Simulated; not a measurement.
# B3LiCa4N6, r2SCAN: a self-consistent calculation at fixed positions

Program: an electronic-structure code (development build), plane waves with its own PAW datasets. The cell is a slab in vacuum. It was generated, and needn't be a real material.

## Input

Lengths are in Å, energies in eV and positions fractional. Keys for the starting density, mixing and convergence are left out.

```yaml
crystal:
  lattice:
    - [6.359121, 0.0, 0.0]
    - [-2.100959, -5.835258, 0.0]
    - [0.0, 0.0, 20.73969957]
  atoms:
    - { symbol: B, position: [0.837663, 0.348332, 0.45696026] }
    - { symbol: B, position: [0.103468, 0.095672, 0.57473804] }
    - { symbol: B, position: [0.360348, 0.826896, 0.45986909] }
    - { symbol: Li, position: [0.551157, 0.571084, 0.590158] }
    - { symbol: Ca, position: [0.339029, 0.318836, 0.45935191] }
    - { symbol: Ca, position: [0.086697, 0.591224, 0.58081886] }
    - { symbol: Ca, position: [0.591083, 0.061051, 0.58583958] }
    - { symbol: Ca, position: [0.828302, 0.837717, 0.45523023] }
    - { symbol: "N", position: [0.903622, 0.219332, 0.409842] }
    - { symbol: "N", position: [0.892283, 0.881498, 0.57930135] }
    - { symbol: "N", position: [0.730547, 0.439337, 0.50501408] }
    - { symbol: "N", position: [0.25458, 0.310464, 0.58218777] }
    - { symbol: "N", position: [0.228972, 0.92483, 0.41748599] }
    - { symbol: "N", position: [0.40107, 0.734198, 0.50806321] }
kpoints:
  mp_grid: { grid: [3, 3, 1], shift: [0.5, 0.5, 0.0] }
magnetization:
  spin_polarized: false
scf:
  occupations: { method: methfessel_paxton, width: 0.0327 }
  lower_state_search: "off"
hamiltonian:
  pseudopotentials: { kind: paw }
  xc: r2scan
efield:
  axis: 3
  dipole_correction: true
  amplitude: 0.113
basis:
  ecutwfc: 500
```

## Result

- Free energy: -10278.6961 eV per cell, -734.1926 eV per atom (its zero depends on the PAW datasets)
- Energy extrapolated to zero smearing: -10278.6956 eV per cell
- Valence electrons: 82
- k-points at the start of the run: 5
- Spin: not polarised

Electrons near each atom are the smooth valence density's integral over a sphere (radii in Å: B 1.15, Li 1.40, Ca 1.40, N 1.02). The spheres may overlap, only waves up to 11 Å⁻¹ are summed, and the values aren't ionic charges.

| Atom | Electrons |
|---|---|
| B 1 | 3.87 |
| B 2 | 3.73 |
| B 3 | 4.44 |
| Li 4 | 2.82 |
| Ca 5 | 8.40 |
| Ca 6 | 8.49 |
| Ca 7 | 8.36 |
| Ca 8 | 8.41 |
| N 9 | 4.85 |
| N 10 | 4.84 |
| N 11 | 4.98 |
| N 12 | 5.06 |
| N 13 | 4.80 |
| N 14 | 5.27 |

Long-wave Fourier components of the smooth valence density, as its integral over the cell times exp(-iG·r), in electrons:

| h k l | d, Å | Re | Im |
|---|---|---|---|
| 0 0 1 | 20.740 | -73.9 | 5.88 |
| 0 0 2 | 10.370 | 52.6 | -8.88 |
| 0 0 3 | 6.913 | -25.2 | 7.62 |
| 1 0 0 | 5.983 | 2.90 | -1.94 |
| 0 1 0 | 5.835 | 3.20 | -0.02 |
| 1 0 1 | 5.749 | -1.56 | 0.12 |
| 1 0 -1 | 5.749 | -2.21 | 2.96 |
| 0 1 1 | 5.617 | -3.62 | -2.53 |
| 0 1 -1 | 5.617 | -0.51 | 1.57 |
| 0 0 4 | 5.185 | -0.17 | -2.49 |
| 1 0 2 | 5.182 | -1.36 | 1.68 |
| 1 0 -2 | 5.182 | -0.24 | -2.61 |
| 1 -1 0 | 5.137 | 2.47 | 1.87 |
| 0 1 2 | 5.085 | 1.71 | 5.29 |

This state isn't known to be the ground state.
